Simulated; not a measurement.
# Ge2Fe2Dy, PBE: a self-consistent calculation at fixed positions

Program: an electronic-structure code (development build), plane waves with its own PAW datasets. The cell matches entry 1525172 of the Crystallography Open Database, at 0.961 times its volume per atom.

## Input

Lengths are in Å, energies in eV and positions fractional. Keys for the starting density, mixing and convergence are left out.

```yaml
crystal:
  lattice:
    - [-1.95223253, 1.95223253, 5.15513714]
    - [1.95223253, -1.95223253, 5.15513714]
    - [1.95223253, 1.95223253, -5.15513714]
  atoms:
    - { symbol: Ge, position: [0.38, 0.38, 0.0] }
    - { symbol: Ge, position: [0.62, 0.62, 0.0] }
    - { symbol: Fe, position: [0.75, 0.25, 0.5] }
    - { symbol: Fe, position: [0.25, 0.75, 0.5] }
    - { symbol: Dy, position: [0.0, 0.0, 0.0] }
kpoints:
  mp_grid: { grid: [5, 5, 6], shift: [0.5, 0.5, 0.0] }
magnetization:
  spin_polarized: true
scf:
  occupations: { method: gaussian, width: 0.2032 }
hamiltonian:
  pseudopotentials: { kind: paw }
  xc: pbe
basis:
  ecutwfc: 420
```

## Result

- Free energy: -28158.4558 eV per cell, -5631.6912 eV per atom (its zero depends on the PAW datasets)
- Energy extrapolated to zero smearing: -28158.3631 eV per cell
- Valence electrons: 80
- k-points at the start of the run: 76 (the crystal's symmetry wasn't imposed)
- Spin: collinear
- Total spin moment of the cell: about 7.0 μB

Electrons near each atom are the smooth valence density's integral over a sphere (radii in Å: Ge 1.40, Fe 1.40, Dy 1.40). The spheres may overlap, only waves up to 11 Å⁻¹ are summed, and the values aren't ionic charges. The spin moments are the program's own, from other spheres that don't overlap.

| Atom | Electrons | Spin moment, μB |
|---|---|---|
| Ge 1 | 13.53 | -0.04 |
| Ge 2 | 13.53 | -0.04 |
| Fe 3 | 15.92 | 1.20 |
| Fe 4 | 15.92 | 1.20 |
| Dy 5 | 17.86 | 4.69 |

Long-wave Fourier components of the smooth valence density, as its integral over the cell times exp(-iG·r), in electrons:

| h k l | d, Å | Re | Im |
|---|---|---|---|
| 1 1 -1 | 5.155 | -10.2 | 0.00 |
| 1 0 -1 | 3.651 | -1.35 | 0.00 |
| 0 1 0 | 3.651 | -1.35 | 0.00 |
| 0 1 -1 | 3.651 | -1.35 | 0.00 |
| 1 0 0 | 3.651 | -1.35 | 0.00 |
| 0 0 1 | 2.761 | 8.44 | 0.00 |
| 1 -1 0 | 2.761 | 8.44 | 0.00 |
| 2 1 -2 | 2.580 | 22.4 | 0.00 |
| 1 2 -2 | 2.580 | 22.4 | 0.00 |
| 1 2 -1 | 2.580 | 22.4 | 0.00 |
| 2 1 -1 | 2.580 | 22.4 | 0.00 |
| 2 2 -2 | 2.578 | 14.2 | 0.00 |
| 2 0 -1 | 2.434 | 31.5 | 0.00 |
| 0 2 -1 | 2.434 | 31.5 | 0.00 |

This state isn't known to be the ground state. An open f shell has many self-consistent states, and a run often ends in a higher one.
